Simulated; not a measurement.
# Pd4, ωPBEh: a self-consistent calculation at fixed positions

Program: an electronic-structure code (development build), plane waves with its own PAW datasets. The cell is strained, with displaced atoms. It was generated, and needn't be a real material.

## Input

Lengths are in Å, energies in eV and positions fractional. Keys for the starting density, mixing and convergence are left out.

```yaml
crystal:
  lattice:
    - [-0.026607, 0.002507, 3.854411]
    - [3.72765, -0.016633, -0.026607]
    - [1.833889, 3.830294, 1.916409]
  atoms:
    - { symbol: Pd, position: [0.035466, 0.001578, 0.968467] }
    - { symbol: Pd, position: [0.474027, 0.502472, 0.001882] }
    - { symbol: Pd, position: [0.69969, 0.228319, 0.492084] }
    - { symbol: Pd, position: [0.229009, 0.800082, 0.503939] }
kpoints:
  mp_grid: { grid: [3, 3, 3], shift: [0, 0, 0] }
magnetization:
  spin_polarized: false
scf:
  occupations: { method: fermi_dirac }
hamiltonian:
  pseudopotentials: { kind: paw }
  xc: wpbeh
basis:
  ecutwfc: 420
```

## Result

The hybrid ran on the mesh above. Its free energy and density were then corrected to a 5×5×5 mesh, by adding the change that a PBE run showed between the two meshes.

- Free energy: -27890.1145 eV per cell, -6972.5286 eV per atom (its zero depends on the PAW datasets)
- Valence electrons: 72
- k-points at the start of the run: 14
- Spin: not polarised

Electrons near each atom are the smooth valence density's integral over a sphere (radii in Å: Pd 1.40). The spheres may overlap, only waves up to 11 Å⁻¹ are summed, and the values aren't ionic charges.

| Atom | Electrons |
|---|---|
| Pd 1 | 17.65 |
| Pd 2 | 17.58 |
| Pd 3 | 17.66 |
| Pd 4 | 17.68 |

Long-wave Fourier components of the smooth valence density, as its integral over the cell times exp(-iG·r), in electrons:

| h k l | d, Å | Re | Im |
|---|---|---|---|
| 0 0 1 | 3.837 | -0.24 | 2.19 |
| 1 0 1 | 3.446 | 3.36 | -1.49 |
| 1 0 0 | 3.442 | -2.47 | -5.45 |
| 0 1 0 | 3.364 | 5.63 | -0.44 |
| 0 1 1 | 3.341 | -6.77 | 3.22 |
| 1 -1 0 | 2.698 | 0.82 | -6.86 |
| 1 1 1 | 2.661 | 1.43 | -1.83 |
| 1 -1 1 | 2.215 | 33.0 | 6.73 |
| 1 -1 -1 | 2.200 | 32.0 | 3.16 |
| 1 1 0 | 2.192 | 32.4 | 1.46 |
| 1 1 2 | 2.181 | 31.9 | 4.85 |
| 1 0 2 | 2.133 | -2.68 | -0.39 |
| 1 0 -1 | 2.130 | 0.29 | -4.57 |
| 0 1 -1 | 2.118 | -3.20 | -1.35 |

This state isn't known to be the ground state.
